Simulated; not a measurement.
# K2LiAlF6, PBE: a self-consistent calculation at fixed positions

Program: an electronic-structure code (development build), plane waves with its own PAW datasets. The cell is strained, with displaced atoms. It was generated, and needn't be a real material.

## Input

Lengths are in Å, energies in eV and positions fractional. Keys for the starting density, mixing and convergence are left out.

```yaml
crystal:
  lattice:
    - [0.113673, 3.977971, 3.969508]
    - [3.970006, 0.050488, 4.032692]
    - [3.921839, 3.992988, 0.098655]
  atoms:
    - { symbol: K, position: [0.242869, 0.247565, 0.242012] }
    - { symbol: K, position: [0.760247, 0.751574, 0.750432] }
    - { symbol: Li, position: [0.505392, 0.506916, 0.486252] }
    - { symbol: Al, position: [0.999138, 0.991463, 0.979331] }
    - { symbol: F, position: [0.750783, 0.213735, 0.241615] }
    - { symbol: F, position: [0.222266, 0.78426, 0.23862] }
    - { symbol: F, position: [0.229975, 0.784294, 0.765432] }
    - { symbol: F, position: [0.781795, 0.221381, 0.770577] }
    - { symbol: F, position: [0.240407, 0.24558, 0.772193] }
    - { symbol: F, position: [0.783224, 0.74989, 0.225292] }
kpoints:
  mp_grid: { grid: [4, 4, 4], shift: [0.5, 0.0, 0.5] }
magnetization:
  spin_polarized: false
scf:
  occupations: { method: fermi_dirac, width: 0.0182 }
  lower_state_search: "off"
hamiltonian:
  pseudopotentials: { kind: paw }
  xc: pbe
basis:
  ecutwfc: 420
```

## Result

- Free energy: -8682.6070 eV per cell, -868.2607 eV per atom (its zero depends on the PAW datasets)
- Energy extrapolated to zero smearing: -8682.6070 eV per cell
- Valence electrons: 66
- k-points at the start of the run: 32
- Spin: not polarised

Electrons near each atom are the smooth valence density's integral over a sphere (radii in Å: K 1.40, Li 1.40, Al 1.40, F 0.96). The spheres may overlap, only waves up to 11 Å⁻¹ are summed, and the values aren't ionic charges.

| Atom | Electrons |
|---|---|
| K 1 | 7.88 |
| K 2 | 7.88 |
| Li 3 | 2.99 |
| Al 4 | 5.10 |
| F 5 | 6.76 |
| F 6 | 6.75 |
| F 7 | 6.83 |
| F 8 | 6.81 |
| F 9 | 6.74 |
| F 10 | 6.78 |

Long-wave Fourier components of the smooth valence density, as its integral over the cell times exp(-iG·r), in electrons:

| h k l | d, Å | Re | Im |
|---|---|---|---|
| 1 1 1 | 4.643 | 1.86 | 0.15 |
| 0 1 0 | 4.565 | 4.71 | 0.10 |
| 0 0 1 | 4.490 | 3.47 | -0.13 |
| 1 0 0 | 4.466 | 4.64 | -0.05 |
| 1 0 1 | 3.960 | 3.46 | 0.23 |
| 1 1 0 | 3.949 | 2.91 | 1.18 |
| 0 1 1 | 3.886 | 3.31 | -0.17 |
| 1 2 1 | 2.829 | 1.87 | -0.66 |
| 2 1 1 | 2.808 | 1.20 | 3.31 |
| 1 1 2 | 2.797 | 1.37 | 0.92 |
| 0 1 -1 | 2.784 | 1.33 | -0.34 |
| 1 -1 0 | 2.751 | 1.88 | -1.63 |
| 1 0 -1 | 2.715 | 1.25 | -0.42 |
| 2 2 1 | 2.415 | 2.69 | 0.69 |

This state isn't known to be the ground state.
